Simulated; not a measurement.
# KScS2, a composed functional: a self-consistent calculation at fixed positions

Program: an electronic-structure code (development build), plane waves with its own PAW datasets. The cell matches entry 2020007 of the Crystallography Open Database, at 1.020 times its volume per atom.

## Input

Lengths are in Å, energies in eV and positions fractional. Keys for the starting density, mixing and convergence are left out.

```yaml
crystal:
  lattice:
    - [3.835189, 0.0, 0.0]
    - [-1.917595, 3.321375, 0.0]
    - [0.0, -2.214247, 7.286386]
  atoms:
    - { symbol: K, position: [0.0, 0.0, 0.0] }
    - { symbol: Sc, position: [0.5, 0.0, 0.5] }
    - { symbol: S, position: [0.23113, 0.46226, 0.69339] }
    - { symbol: S, position: [0.76887, 0.53774, 0.30661] }
kpoints:
  mp_grid: { grid: [6, 6, 3], shift: [0.0, 0.0, 0.0] }
magnetization:
  spin_polarized: false
scf:
  occupations: { method: fermi_dirac }
  lower_state_search: "off"
hamiltonian:
  pseudopotentials: { kind: paw }
  xc: { exchange: r2scan, correlation: pbe }
basis:
  ecutwfc: 500
```

## Result

- Free energy: -5503.3172 eV per cell, -1375.8293 eV per atom (its zero depends on the PAW datasets)
- Energy extrapolated to zero smearing: -5503.3172 eV per cell
- Valence electrons: 32
- k-points at the start of the run: 34
- Spin: not polarised

Electrons near each atom are the smooth valence density's integral over a sphere (radii in Å: K 1.40, Sc 1.40, S 1.32). The spheres may overlap, only waves up to 11 Å⁻¹ are summed, and the values aren't ionic charges.

| Atom | Electrons |
|---|---|
| K 1 | 7.87 |
| Sc 2 | 9.40 |
| S 3 | 5.44 |
| S 4 | 5.44 |

Long-wave Fourier components of the smooth valence density, as its integral over the cell times exp(-iG·r), in electrons:

| h k l | d, Å | Re | Im |
|---|---|---|---|
| 0 0 1 | 7.286 | -5.53 | 0.00 |
| 0 0 2 | 3.643 | 7.56 | 0.00 |
| 1 0 0 | 3.284 | -0.44 | 0.00 |
| 1 -1 0 | 3.284 | -0.44 | 0.00 |
| 0 1 -1 | 3.284 | -0.44 | 0.00 |
| 0 1 0 | 3.178 | 6.05 | 0.00 |
| 1 0 -1 | 3.178 | 6.05 | 0.00 |
| 1 -1 1 | 3.178 | 6.05 | 0.00 |
| 1 0 1 | 2.838 | 15.1 | 0.00 |
| 0 1 -2 | 2.838 | 15.1 | 0.00 |
| 1 -1 -1 | 2.838 | 15.1 | 0.00 |
| 0 1 1 | 2.645 | 1.22 | 0.00 |
| 1 0 -2 | 2.645 | 1.22 | 0.00 |
| 1 -1 2 | 2.645 | 1.22 | 0.00 |

This state isn't known to be the ground state.
